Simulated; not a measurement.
# K2H2F4RhLa2Sn8, PBE: a self-consistent calculation at fixed positions

Program: an electronic-structure code (development build), plane waves with its own PAW datasets. The cell is a stack of two films. It was generated, and needn't be a real material.

## Input

Lengths are in Å, energies in eV and positions fractional. Keys for the starting density, mixing and convergence are left out.

```yaml
crystal:
  lattice:
    - [5.024112, 0.010344, -0.003153]
    - [0.439267, 5.001119, -0.01819]
    - [-0.01037, -0.059359, 16.470799]
  atoms:
    - { symbol: K, position: [0.618034, 0.643575, 0.024669] }
    - { symbol: K, position: [0.136232, 0.11612, 0.03109] }
    - { symbol: H, position: [0.851223, 0.877413, 0.159844] }
    - { symbol: H, position: [0.363568, 0.361018, 0.158149] }
    - { symbol: F, position: [0.908777, 0.891368, 0.232103] }
    - { symbol: F, position: [0.526655, 0.531929, 0.163369] }
    - { symbol: F, position: [0.874865, 0.871975, 0.097886] }
    - { symbol: F, position: [0.25036, 0.248758, 0.153065] }
    - { symbol: Rh, position: [0.986396, 0.06045, 0.333298] }
    - { symbol: La, position: [0.967064, 0.044569, 0.545] }
    - { symbol: La, position: [0.996904, 0.054274, 0.810935] }
    - { symbol: Sn, position: [0.465648, 0.065284, 0.681301] }
    - { symbol: Sn, position: [0.004086, 0.551867, 0.677718] }
    - { symbol: Sn, position: [0.46878, 0.040204, 0.423727] }
    - { symbol: Sn, position: [0.007204, 0.548738, 0.418868] }
    - { symbol: Sn, position: [0.464044, 0.036108, 0.94004] }
    - { symbol: Sn, position: [0.953283, 0.545512, 0.936449] }
    - { symbol: Sn, position: [0.471029, 0.584312, 0.54238] }
    - { symbol: Sn, position: [0.47303, 0.546636, 0.813864] }
kpoints:
  mp_grid: { grid: [4, 4, 2], shift: [0.0, 0.0, 0.0] }
magnetization:
  spin_polarized: false
scf:
  occupations: { method: fermi_dirac }
  lower_state_search: "off"
hamiltonian:
  pseudopotentials: { kind: paw }
  xc: pbe
basis:
  ecutwfc: 420
```

## Result

- Free energy: -73431.8052 eV per cell, -3864.8319 eV per atom (its zero depends on the PAW datasets)
- Energy extrapolated to zero smearing: -73431.6723 eV per cell
- Valence electrons: 199
- k-points at the start of the run: 20
- Spin: not polarised

Electrons near each atom are the smooth valence density's integral over a sphere (radii in Å: K 1.40, H 0.66, F 0.96, Rh 1.40, La 1.40, Sn 1.40). The spheres may overlap, only waves up to 11 Å⁻¹ are summed, and the values aren't ionic charges.

| Atom | Electrons |
|---|---|
| K 1 | 8.46 |
| K 2 | 8.43 |
| H 3 | 0.99 |
| H 4 | 1.68 |
| F 5 | 6.77 |
| F 6 | 6.75 |
| F 7 | 6.87 |
| F 8 | 6.97 |
| Rh 9 | 16.10 |
| La 10 | 8.29 |
| La 11 | 8.31 |
| Sn 12 | 12.23 |
| Sn 13 | 12.22 |
| Sn 14 | 12.19 |
| Sn 15 | 12.18 |
| Sn 16 | 12.55 |
| Sn 17 | 12.52 |
| Sn 18 | 12.23 |
| Sn 19 | 12.22 |

Long-wave Fourier components of the smooth valence density, as its integral over the cell times exp(-iG·r), in electrons:

| h k l | d, Å | Re | Im |
|---|---|---|---|
| 0 0 1 | 16.471 | -0.51 | 9.22 |
| 0 0 2 | 8.235 | 15.9 | 9.77 |
| 0 0 3 | 5.490 | 6.98 | -9.94 |
| 1 0 0 | 5.004 | 9.76 | -3.53 |
| 0 1 0 | 5.000 | 10.8 | 3.82 |
| 0 1 -1 | 4.794 | -0.67 | 19.7 |
| 1 0 -1 | 4.789 | -10.1 | 22.7 |
| 1 0 1 | 4.787 | -0.01 | -15.1 |
| 0 1 1 | 4.775 | -6.31 | -15.9 |
| 0 1 -2 | 4.288 | -8.92 | -2.70 |
| 1 0 -2 | 4.278 | -8.49 | -10.6 |
| 1 0 2 | 4.275 | -10.4 | 11.0 |
| 0 1 2 | 4.260 | -0.89 | 15.0 |
| 0 0 4 | 4.118 | -9.56 | 18.1 |

This state isn't known to be the ground state.
